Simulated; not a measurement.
# TiRb2Cl6SrIn3Mg, PBE: a self-consistent calculation at fixed positions

Program: an electronic-structure code (development build), plane waves with its own PAW datasets. The cell is a stack of two films. It was generated, and needn't be a real material.

## Input

Lengths are in Å, energies in eV and positions fractional. Keys for the starting density, mixing and convergence are left out.

```yaml
crystal:
  lattice:
    - [6.94742, -0.005593, 0.076913]
    - [3.241392, -5.961677, 0.001146]
    - [0.100833, 0.053849, 9.093339]
  atoms:
    - { symbol: Ti, position: [0.318451, 0.845975, 0.295498] }
    - { symbol: Rb, position: [0.62569, 0.178776, 0.457696] }
    - { symbol: Rb, position: [0.991254, 0.495755, 0.174965] }
    - { symbol: Cl, position: [0.137515, 0.115032, 0.435902] }
    - { symbol: Cl, position: [0.45768, 0.977508, 0.160375] }
    - { symbol: Cl, position: [0.442677, 0.508196, 0.168584] }
    - { symbol: Cl, position: [0.176125, 0.655663, 0.461847] }
    - { symbol: Cl, position: [0.648968, 0.638992, 0.446959] }
    - { symbol: Cl, position: [0.982522, 0.947432, 0.177675] }
    - { symbol: Sr, position: [0.09786, 0.836788, 0.719134] }
    - { symbol: In, position: [0.846722, 0.479375, 0.722019] }
    - { symbol: In, position: [0.314317, 0.232641, 0.70343] }
    - { symbol: In, position: [0.586315, 0.339702, 0.903436] }
    - { symbol: Mg, position: [0.58318, 0.815699, 0.893679] }
kpoints:
  mp_grid: { grid: [3, 3, 2], shift: [0.0, 0.0, 0.0] }
magnetization:
  spin_polarized: false
scf:
  occupations: { method: fermi_dirac }
  lower_state_search: "off"
hamiltonian:
  pseudopotentials: { kind: paw }
  xc: pbe
basis:
  ecutwfc: 420
```

## Result

- Free energy: -37784.7440 eV per cell, -2698.9103 eV per atom (its zero depends on the PAW datasets)
- Energy extrapolated to zero smearing: -37784.6081 eV per cell
- Valence electrons: 131
- k-points at the start of the run: 10
- Spin: not polarised

Electrons near each atom are the smooth valence density's integral over a sphere (radii in Å: Ti 1.40, Rb 1.40, Cl 1.28, Sr 1.40, In 1.40, Mg 1.40). The spheres may overlap, only waves up to 11 Å⁻¹ are summed, and the values aren't ionic charges.

| Atom | Electrons |
|---|---|
| Ti 1 | 11.86 |
| Rb 2 | 7.50 |
| Rb 3 | 7.48 |
| Cl 4 | 6.42 |
| Cl 5 | 6.46 |
| Cl 6 | 6.32 |
| Cl 7 | 6.35 |
| Cl 8 | 6.25 |
| Cl 9 | 6.27 |
| Sr 10 | 8.04 |
| In 11 | 11.51 |
| In 12 | 11.49 |
| In 13 | 11.43 |
| Mg 14 | 8.90 |

Long-wave Fourier components of the smooth valence density, as its integral over the cell times exp(-iG·r), in electrons:

| h k l | d, Å | Re | Im |
|---|---|---|---|
| 0 0 1 | 9.091 | -6.17 | 1.81 |
| 1 0 0 | 6.099 | -13.4 | -7.37 |
| 0 1 0 | 5.959 | -3.56 | 3.41 |
| 1 1 0 | 5.901 | 1.79 | -11.0 |
| 1 0 1 | 5.125 | -22.7 | 11.4 |
| 0 1 -1 | 5.011 | -18.3 | 11.4 |
| 1 0 -1 | 5.007 | 0.53 | 10.8 |
| 1 1 1 | 4.979 | -4.83 | -9.06 |
| 0 1 1 | 4.957 | 11.8 | -10.6 |
| 1 1 -1 | 4.922 | 3.02 | 13.9 |
| 0 0 2 | 4.546 | -20.7 | 5.34 |
| 1 0 2 | 3.689 | -19.5 | -5.08 |
| 0 1 -2 | 3.635 | 4.95 | -7.90 |
| 1 1 2 | 3.623 | 13.0 | 19.6 |

This state isn't known to be the ground state.
